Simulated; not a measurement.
# Ni6Sb2, PBE: a self-consistent calculation at fixed positions

Program: an electronic-structure code (development build), plane waves with its own PAW datasets. The cell is a known structure type with other elements put in, at an estimated volume. It was generated, and needn't be a real material.

## Input

Lengths are in Å, energies in eV and positions fractional. Keys for the starting density, mixing and convergence are left out.

```yaml
crystal:
  lattice:
    - [4.241505, 0.0, 0.0]
    - [-2.120753, 3.673256, 0.0]
    - [0.0, 0.0, 7.448548]
  atoms:
    - { symbol: Ni, position: [0.0, 0.0, 0.2] }
    - { symbol: Ni, position: [0.0, 0.0, 0.8] }
    - { symbol: Sb, position: [0.3333, 0.6667, 0.29] }
    - { symbol: Sb, position: [0.6667, 0.3333, 0.71] }
    - { symbol: Ni, position: [0.3333, 0.6667, 0.58] }
    - { symbol: Ni, position: [0.6667, 0.3333, 0.42] }
    - { symbol: Ni, position: [0.3333, 0.6667, 0.96] }
    - { symbol: Ni, position: [0.6667, 0.3333, 0.04] }
kpoints:
  mp_grid: { grid: [5, 5, 3], shift: [0.0, 0.0, 0.5] }
magnetization:
  spin_polarized: false
scf:
  occupations: { method: gaussian, width: 0.1387 }
  lower_state_search: "off"
hamiltonian:
  pseudopotentials: { kind: paw }
  xc: pbe
basis:
  ecutwfc: 420
```

## Result

- Free energy: -48005.9107 eV per cell, -6000.7388 eV per atom (its zero depends on the PAW datasets)
- Energy extrapolated to zero smearing: -48005.8827 eV per cell
- Valence electrons: 138
- k-points at the start of the run: 24
- Spin: not polarised

Electrons near each atom are the smooth valence density's integral over a sphere (radii in Å: Ni 1.38, Sb 1.40). The spheres may overlap, only waves up to 11 Å⁻¹ are summed, and the values aren't ionic charges.

| Atom | Electrons |
|---|---|
| Ni 1 | 17.59 |
| Ni 2 | 17.59 |
| Sb 3 | 13.66 |
| Sb 4 | 13.66 |
| Ni 5 | 17.94 |
| Ni 6 | 17.94 |
| Ni 7 | 17.62 |
| Ni 8 | 17.62 |

Long-wave Fourier components of the smooth valence density, as its integral over the cell times exp(-iG·r), in electrons:

| h k l | d, Å | Re | Im |
|---|---|---|---|
| 0 0 1 | 7.449 | 7.00 | 0.00 |
| 0 1 0 | 3.673 | -10.2 | 0.00 |
| 1 0 0 | 3.673 | -10.2 | 0.00 |
| 1 -1 0 | 3.673 | -10.2 | 0.00 |
| 0 1 1 | 3.294 | 7.89 | 0.00 |
| 0 1 -1 | 3.294 | 11.8 | 0.00 |
| 1 0 1 | 3.294 | 11.8 | 0.00 |
| 1 0 -1 | 3.294 | 7.89 | 0.00 |
| 1 -1 1 | 3.294 | 7.89 | 0.00 |
| 1 -1 -1 | 3.294 | 11.8 | 0.00 |
| 0 1 2 | 2.615 | -30.1 | 0.00 |
| 0 1 -2 | 2.615 | -32.9 | 0.00 |
| 1 0 2 | 2.615 | -32.9 | 0.00 |
| 1 0 -2 | 2.615 | -30.1 | 0.00 |

This state isn't known to be the ground state.
